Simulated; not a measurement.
# Zn2W2O8, r2SCAN: a self-consistent calculation at fixed positions

Program: an electronic-structure code (development build), plane waves with its own PAW datasets. The cell matches entry 2101674 of the Crystallography Open Database, at 1.018 times its volume per atom.

## Input

Lengths are in Å, energies in eV and positions fractional. Keys for the starting density, mixing and convergence are left out.

```yaml
crystal:
  lattice:
    - [4.719786, 0.0, 0.0]
    - [0.0, 5.754398, 0.0]
    - [-0.054685, 0.0, 4.956266]
  atoms:
    - { symbol: Zn, position: [0.5, 0.6833, 0.25] }
    - { symbol: Zn, position: [0.5, 0.3167, 0.75] }
    - { symbol: W, position: [0.0, 0.1823, 0.25] }
    - { symbol: W, position: [0.0, 0.8177, 0.75] }
    - { symbol: O, position: [0.2547, 0.3772, 0.4005] }
    - { symbol: O, position: [0.7453, 0.3772, 0.0995] }
    - { symbol: O, position: [0.7453, 0.6228, 0.5995] }
    - { symbol: O, position: [0.2547, 0.6228, 0.9005] }
    - { symbol: O, position: [0.2171, 0.8955, 0.436] }
    - { symbol: O, position: [0.7829, 0.8955, 0.064] }
    - { symbol: O, position: [0.7829, 0.1045, 0.564] }
    - { symbol: O, position: [0.2171, 0.1045, 0.936] }
kpoints:
  mp_grid: { grid: [4, 3, 4], shift: [0.5, 0.5, 0.0] }
magnetization:
  spin_polarized: false
scf:
  occupations: { method: fermi_dirac, width: 0.0411 }
  lower_state_search: "off"
hamiltonian:
  pseudopotentials: { kind: paw }
  xc: r2scan
basis:
  ecutwfc: 500
```

## Result

- Free energy: -31999.4341 eV per cell, -2666.6195 eV per atom (its zero depends on the PAW datasets)
- Energy extrapolated to zero smearing: -31999.4341 eV per cell
- Valence electrons: 100
- k-points at the start of the run: 16
- Spin: not polarised

Electrons near each atom are the smooth valence density's integral over a sphere (radii in Å: Zn 1.40, W 1.40, O 0.95). The spheres may overlap, only waves up to 11 Å⁻¹ are summed, and the values aren't ionic charges.

| Atom | Electrons |
|---|---|
| Zn 1 | 11.37 |
| Zn 2 | 11.37 |
| W 3 | 13.46 |
| W 4 | 13.46 |
| O 5 | 5.79 |
| O 6 | 5.79 |
| O 7 | 5.79 |
| O 8 | 5.79 |
| O 9 | 5.81 |
| O 10 | 5.81 |
| O 11 | 5.81 |
| O 12 | 5.81 |

Long-wave Fourier components of the smooth valence density, as its integral over the cell times exp(-iG·r), in electrons:

| h k l | d, Å | Re | Im |
|---|---|---|---|
| 0 1 0 | 5.754 | 2.35 | 0.00 |
| 1 0 0 | 4.720 | 4.04 | 0.00 |
| 0 1 1 | 3.755 | -2.34 | 0.00 |
| 0 1 -1 | 3.755 | 2.34 | 0.00 |
| 1 1 0 | 3.649 | 18.0 | 0.00 |
| 1 -1 0 | 3.649 | 18.0 | 0.00 |
| 1 1 -1 | 2.951 | 27.0 | 0.00 |
| 1 -1 -1 | 2.951 | -27.0 | 0.00 |
| 1 1 1 | 2.927 | -26.3 | 0.00 |
| 1 -1 1 | 2.927 | 26.3 | 0.00 |
| 0 2 0 | 2.877 | -15.1 | 0.00 |
| 0 2 1 | 2.488 | -4.73 | 0.00 |
| 0 2 -1 | 2.488 | 4.73 | 0.00 |
| 0 0 2 | 2.478 | -10.6 | 0.00 |

This state isn't known to be the ground state.
